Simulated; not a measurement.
# O4Se3Ti4, PBE +U: a self-consistent calculation at fixed positions

Program: an electronic-structure code (development build), plane waves with its own PAW datasets. The cell is a known structure type with other elements put in, then strained and with its atoms displaced. It was generated, and needn't be a real material.

## Input

Lengths are in Å, energies in eV and positions fractional. Keys for the starting density, mixing and convergence are left out.

```yaml
crystal:
  lattice:
    - [-7.783324, 0.02011, -0.008526]
    - [0.00953, -3.695587, 0.007398]
    - [0.001718, 1.835924, 5.951176]
  atoms:
    - { symbol: O, position: [0.00896, 0.996808, 0.996284] }
    - { symbol: O, position: [0.496677, 0.028451, 0.026821] }
    - { symbol: O, position: [0.761071, 0.706329, 0.365129] }
    - { symbol: O, position: [0.236961, 0.67094, 0.39071] }
    - { symbol: Se, position: [0.638861, 0.346271, 0.716885] }
    - { symbol: Se, position: [0.36523, 0.356922, 0.710616] }
    - { symbol: Se, position: [0.988059, 0.316815, 0.62992] }
    - { symbol: Ti, position: [0.767045, 0.093935, 0.155215] }
    - { symbol: Ti, position: [0.234888, 0.062749, 0.173624] }
    - { symbol: Ti, position: [0.999913, 0.610063, 0.179731] }
    - { symbol: Ti, position: [0.482422, 0.607374, 0.235369] }
kpoints:
  mp_grid: { grid: [3, 5, 3], shift: [0.5, 0.0, 0.0] }
magnetization:
  spin_polarized: true
scf:
  occupations: { method: fermi_dirac }
hamiltonian:
  pseudopotentials: { kind: paw }
  xc: pbe
  hubbard:
    projectors: all-electron-ortho-atomic
    sites: [{ species: Ti, l: d, u_eff: 6.19 }]
basis:
  ecutwfc: 420
```

## Result

- Free energy: -28660.0916 eV per cell, -2605.4629 eV per atom (its zero depends on the PAW datasets)
- Energy extrapolated to zero smearing: -28660.0170 eV per cell
- Valence electrons: 120
- k-points at the start of the run: 23
- Spin: collinear
- Total spin moment of the cell: about -0.9 μB

Electrons near each atom are the smooth valence density's integral over a sphere (radii in Å: O 0.95, Se 1.40, Ti 1.40). The spheres may overlap, only waves up to 11 Å⁻¹ are summed, and the values aren't ionic charges. The spin moments are the program's own, from other spheres that don't overlap.

| Atom | Electrons | Spin moment, μB |
|---|---|---|
| O 1 | 5.73 | 0.01 |
| O 2 | 5.66 | -0.01 |
| O 3 | 5.63 | 0.02 |
| O 4 | 5.64 | 0.00 |
| Se 5 | 15.11 | 0.02 |
| Se 6 | 15.09 | 0.01 |
| Se 7 | 14.74 | 0.01 |
| Ti 8 | 10.99 | -1.26 |
| Ti 9 | 11.12 | -1.22 |
| Ti 10 | 11.01 | 0.56 |
| Ti 11 | 10.94 | 1.30 |

Long-wave Fourier components of the smooth valence density, as its integral over the cell times exp(-iG·r), in electrons:

| h k l | d, Å | Re | Im |
|---|---|---|---|
| 1 0 0 | 7.783 | -1.51 | -0.27 |
| 0 0 1 | 5.955 | 2.52 | -7.25 |
| 1 0 -1 | 4.734 | 0.26 | 8.21 |
| 1 0 1 | 4.724 | -3.81 | -6.89 |
| 2 0 0 | 3.892 | 8.74 | 3.59 |
| 0 1 0 | 3.534 | -11.1 | -19.1 |
| 0 1 -1 | 3.526 | -12.8 | 19.0 |
| 2 0 -1 | 3.261 | 4.83 | -10.8 |
| 2 0 1 | 3.254 | 6.04 | 8.05 |
| 1 -1 0 | 3.224 | 2.87 | -1.91 |
| 1 -1 1 | 3.217 | 4.30 | -3.00 |
| 1 1 0 | 3.211 | 8.29 | 2.91 |
| 1 1 -1 | 3.206 | 5.20 | 0.29 |
| 0 0 2 | 2.977 | -29.8 | -32.5 |

This state isn't known to be the ground state.
